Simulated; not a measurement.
# GdY3, PBE: a self-consistent calculation at fixed positions

Program: an electronic-structure code (development build), plane waves with its own PAW datasets. The cell is a known structure type with other elements put in, then strained and with its atoms displaced. It was generated, and needn't be a real material.

## Input

Lengths are in Å, energies in eV and positions fractional. Keys for the starting density, mixing and convergence are left out.

```yaml
crystal:
  lattice:
    - [4.697525, -0.154305, 0.193459]
    - [-0.154305, 4.624778, -0.126524]
    - [0.193459, -0.126524, 4.736514]
  atoms:
    - { symbol: Gd, position: [0.990801, 0.982455, 0.008257] }
    - { symbol: "Y", position: [0.962799, 0.487521, 0.542088] }
    - { symbol: "Y", position: [0.545292, 0.98388, 0.507161] }
    - { symbol: "Y", position: [0.500111, 0.49325, 0.006882] }
kpoints:
  mp_grid: { grid: [4, 4, 4], shift: [0.0, 0.5, 0.0] }
magnetization:
  spin_polarized: false
scf:
  occupations: { method: fermi_dirac }
  lower_state_search: "off"
hamiltonian:
  pseudopotentials: { kind: paw }
  xc: pbe
basis:
  ecutwfc: 420
```

## Result

- Free energy: -20869.7913 eV per cell, -5217.4478 eV per atom (its zero depends on the PAW datasets)
- Energy extrapolated to zero smearing: -20869.3602 eV per cell
- Valence electrons: 51
- k-points at the start of the run: 32
- Spin: not polarised

Electrons near each atom are the smooth valence density's integral over a sphere (radii in Å: Gd 1.40, Y 1.40). The spheres may overlap, only waves up to 11 Å⁻¹ are summed, and the values aren't ionic charges.

| Atom | Electrons |
|---|---|
| Gd 1 | 16.09 |
| Y 2 | 9.16 |
| Y 3 | 9.15 |
| Y 4 | 9.12 |

Long-wave Fourier components of the smooth valence density, as its integral over the cell times exp(-iG·r), in electrons:

| h k l | d, Å | Re | Im |
|---|---|---|---|
| 0 0 1 | 4.720 | 6.47 | 1.36 |
| 1 0 0 | 4.679 | 6.29 | 4.90 |
| 0 1 0 | 4.613 | 6.10 | 1.39 |
| 1 0 1 | 3.463 | 5.31 | -1.43 |
| 1 -1 0 | 3.393 | 6.08 | 0.46 |
| 0 1 -1 | 3.385 | 5.18 | 2.48 |
| 0 1 1 | 3.219 | 5.35 | -0.69 |
| 1 0 -1 | 3.199 | 5.91 | -2.97 |
| 1 1 0 | 3.186 | 5.63 | 1.40 |
| 1 -1 1 | 2.887 | 24.6 | -4.12 |
| 1 1 1 | 2.665 | 22.7 | 0.29 |
| 1 -1 -1 | 2.640 | 22.0 | 0.32 |
| 1 1 -1 | 2.617 | 21.5 | 4.19 |
| 0 0 2 | 2.360 | 19.1 | -3.45 |

This state isn't known to be the ground state.
